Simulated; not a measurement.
# GaTe2, r2SCAN: a self-consistent calculation at fixed positions

Program: an electronic-structure code (development build), plane waves with its own PAW datasets. The system is an isolated atom, molecule or cluster in a periodic box.

## Input

Lengths are in Å, energies in eV and positions fractional. Keys for the starting density, mixing and convergence are left out.

```yaml
crystal:
  lattice:
    - [14.692987, 0.0, 0.0]
    - [0.0, 13.911466, 0.0]
    - [0.0, 0.0, 12.374411]
  atoms:
    - { symbol: Ga, position: [0.544420666, 0.433273438, 0.458894802] }
    - { symbol: Te, position: [0.386480499, 0.408192258, 0.541105198] }
    - { symbol: Te, position: [0.613519501, 0.591807742, 0.515871518] }
kpoints:
  mp_grid: { grid: [1, 1, 1], shift: [0.0, 0.0, 0.0] }
magnetization:
  spin_polarized: false
scf:
  occupations: { method: gaussian, width: 0.0154 }
  lower_state_search: "off"
hamiltonian:
  pseudopotentials: { kind: paw }
  xc: r2scan
basis:
  ecutwfc: 500
```

## Result

- Free energy: -17776.9776 eV per cell, -5925.6592 eV per atom (its zero depends on the PAW datasets)
- Energy extrapolated to zero smearing: -17776.9733 eV per cell
- Valence electrons: 45
- k-points at the start of the run: 1
- Spin: not polarised

Electrons near each atom are the smooth valence density's integral over a sphere (radii in Å: Ga 1.40, Te 1.40). The spheres may overlap, only waves up to 11 Å⁻¹ are summed, and the values aren't ionic charges.

| Atom | Electrons |
|---|---|
| Ga 1 | 11.77 |
| Te 2 | 13.96 |
| Te 3 | 13.98 |

Long-wave Fourier components of the smooth valence density, as its integral over the cell times exp(-iG·r), in electrons:

| h k l | d, Å | Re | Im |
|---|---|---|---|
| 1 0 0 | 14.693 | -35.8 | 3.43 |
| 0 1 0 | 13.912 | -37.6 | -5.08 |
| 0 0 1 | 12.374 | -42.4 | 2.31 |
| 1 1 0 | 10.102 | 20.6 | 1.68 |
| 1 -1 0 | 10.102 | 39.5 | -7.92 |
| 1 0 1 | 9.465 | 36.0 | -4.58 |
| 1 0 -1 | 9.465 | 31.4 | -2.43 |
| 0 1 1 | 9.246 | 35.6 | 2.93 |
| 0 1 -1 | 9.246 | 35.4 | 6.18 |
| 1 1 1 | 7.825 | -21.2 | -2.71 |
| 1 1 -1 | 7.825 | -17.7 | 0.30 |
| 1 -1 1 | 7.825 | -39.4 | 10.3 |
| 1 -1 -1 | 7.825 | -35.2 | 4.74 |
| 2 0 0 | 7.346 | 14.3 | -6.18 |

This state isn't known to be the ground state.
